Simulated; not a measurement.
# LaCo2AlC, PBE: a self-consistent calculation at fixed positions

Program: an electronic-structure code (development build), plane waves with its own PAW datasets. The cell is a crystal's, with a point defect. It was generated, and needn't be a real material.

## Input

Lengths are in Å, energies in eV and positions fractional. Keys for the starting density, mixing and convergence are left out.

```yaml
crystal:
  lattice:
    - [-2.248727, 3.120922, 4.49713]
    - [4.369167, -0.015673, -0.0485]
    - [2.225817, 3.2202, -4.574465]
  atoms:
    - { symbol: La, position: [0.78608, 0.32664, 0.175246] }
    - { symbol: Co, position: [0.275769, 0.000206, 0.288295] }
    - { symbol: Co, position: [0.723801, 0.003359, 0.703367] }
    - { symbol: Al, position: [0.50183, 0.508538, 0.515744] }
    - { symbol: C, position: [0.998275, 0.974427, 0.007311] }
kpoints:
  mp_grid: { grid: [4, 5, 4], shift: [0.5, 0.5, 0.5] }
magnetization:
  spin_polarized: false
scf:
  occupations: { method: fermi_dirac }
  lower_state_search: "off"
hamiltonian:
  pseudopotentials: { kind: paw }
  xc: pbe
basis:
  ecutwfc: 420
```

## Result

- Free energy: -17288.7032 eV per cell, -3457.7406 eV per atom (its zero depends on the PAW datasets)
- Energy extrapolated to zero smearing: -17288.6298 eV per cell
- Valence electrons: 52
- k-points at the start of the run: 40
- Spin: not polarised

Electrons near each atom are the smooth valence density's integral over a sphere (radii in Å: La 1.40, Co 1.39, Al 1.40, C 1.06). The spheres may overlap, only waves up to 11 Å⁻¹ are summed, and the values aren't ionic charges.

| Atom | Electrons |
|---|---|
| La 1 | 8.15 |
| Co 2 | 16.86 |
| Co 3 | 16.79 |
| Al 4 | 2.00 |
| C 5 | 3.76 |

Long-wave Fourier components of the smooth valence density, as its integral over the cell times exp(-iG·r), in electrons:

| h k l | d, Å | Re | Im |
|---|---|---|---|
| 0 0 1 | 5.249 | -2.99 | -6.79 |
| 1 0 0 | 5.126 | -1.58 | 7.15 |
| 1 0 -1 | 4.510 | 28.9 | 3.74 |
| 1 -1 -1 | 3.967 | 28.8 | -6.55 |
| 0 1 0 | 3.897 | 27.3 | -4.73 |
| 1 -1 0 | 3.610 | -6.23 | -1.77 |
| 0 1 1 | 3.584 | -8.65 | 0.13 |
| 1 0 1 | 3.170 | -16.2 | 0.22 |
| 1 -1 -2 | 2.852 | -3.15 | -1.93 |
| 2 -1 -1 | 2.825 | 4.11 | -1.59 |
| 0 1 -1 | 2.812 | -2.02 | -2.13 |
| 1 1 0 | 2.762 | 1.33 | -1.78 |
| 1 0 -2 | 2.743 | -10.0 | -0.57 |
| 2 0 -1 | 2.691 | -2.43 | -1.61 |

This state isn't known to be the ground state.
